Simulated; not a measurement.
# YTaSr2O6, PBEsol with spin-orbit coupling: a self-consistent calculation at fixed positions

Program: an electronic-structure code (development build), plane waves with its own PAW datasets. The cell is a known structure type with other elements put in, then strained and with its atoms displaced. It was generated, and needn't be a real material.

## Input

Lengths are in Å, energies in eV and positions fractional. Keys for the starting density, mixing and convergence are left out.

```yaml
crystal:
  lattice:
    - [-0.01951, 4.193405, 4.158806]
    - [4.14582, 0.039782, 4.099513]
    - [4.18615, 4.174443, -0.000547]
  atoms:
    - { symbol: "Y", position: [0.992585, 0.996607, 0.998963] }
    - { symbol: Ta, position: [0.50442, 0.50288, 0.498152] }
    - { symbol: Sr, position: [0.248354, 0.253808, 0.249151] }
    - { symbol: Sr, position: [0.750414, 0.743895, 0.744451] }
    - { symbol: O, position: [0.736143, 0.267457, 0.256662] }
    - { symbol: O, position: [0.262511, 0.741366, 0.249044] }
    - { symbol: O, position: [0.249673, 0.729418, 0.749614] }
    - { symbol: O, position: [0.745286, 0.264403, 0.732029] }
    - { symbol: O, position: [0.247244, 0.262332, 0.748725] }
    - { symbol: O, position: [0.726992, 0.753867, 0.263878] }
kpoints:
  mp_grid: { grid: [4, 4, 4], shift: [0.5, 0.0, 0.5] }
magnetization:
  noncollinear: true
  spin_orbit: true
scf:
  occupations: { method: fermi_dirac }
hamiltonian:
  pseudopotentials: { kind: paw_fr }
  xc: pbesol
basis:
  ecutwfc: 420
```

## Result

- Free energy: -23991.3789 eV per cell, -2399.1379 eV per atom (its zero depends on the PAW datasets)
- Energy extrapolated to zero smearing: -23991.3789 eV per cell
- Valence electrons: 80
- k-points at the start of the run: 32
- Spin: spinor wavefunctions, with every site's spin moment under 0.01 μB

Electrons near each atom are the smooth valence density's integral over a sphere (radii in Å: Y 1.40, Ta 1.40, Sr 1.40, O 0.95). The spheres may overlap, only waves up to 11 Å⁻¹ are summed, and the values aren't ionic charges.

| Atom | Electrons |
|---|---|
| Y 1 | 9.48 |
| Ta 2 | 11.88 |
| Sr 3 | 7.95 |
| Sr 4 | 7.95 |
| O 5 | 5.71 |
| O 6 | 5.70 |
| O 7 | 5.72 |
| O 8 | 5.73 |
| O 9 | 5.69 |
| O 10 | 5.75 |

Long-wave Fourier components of the smooth valence density, as its integral over the cell times exp(-iG·r), in electrons:

| h k l | d, Å | Re | Im |
|---|---|---|---|
| 1 0 0 | 4.837 | -3.23 | 0.50 |
| 0 0 1 | 4.807 | -3.10 | -0.06 |
| 1 1 1 | 4.807 | -2.96 | 0.81 |
| 0 1 0 | 4.745 | -4.37 | 0.33 |
| 0 1 1 | 4.175 | 13.9 | -0.62 |
| 1 0 1 | 4.164 | 13.8 | 0.27 |
| 1 1 0 | 4.129 | 13.7 | -0.25 |
| 1 0 -1 | 2.957 | 11.7 | -2.62 |
| 1 1 2 | 2.956 | 11.7 | -0.52 |
| 2 1 1 | 2.953 | 11.6 | 0.70 |
| 1 -1 0 | 2.941 | 11.6 | 0.97 |
| 1 2 1 | 2.915 | 11.6 | 0.66 |
| 0 1 -1 | 2.911 | 11.4 | 0.83 |
| 0 1 2 | 2.525 | 0.07 | 0.14 |

This state isn't known to be the ground state.
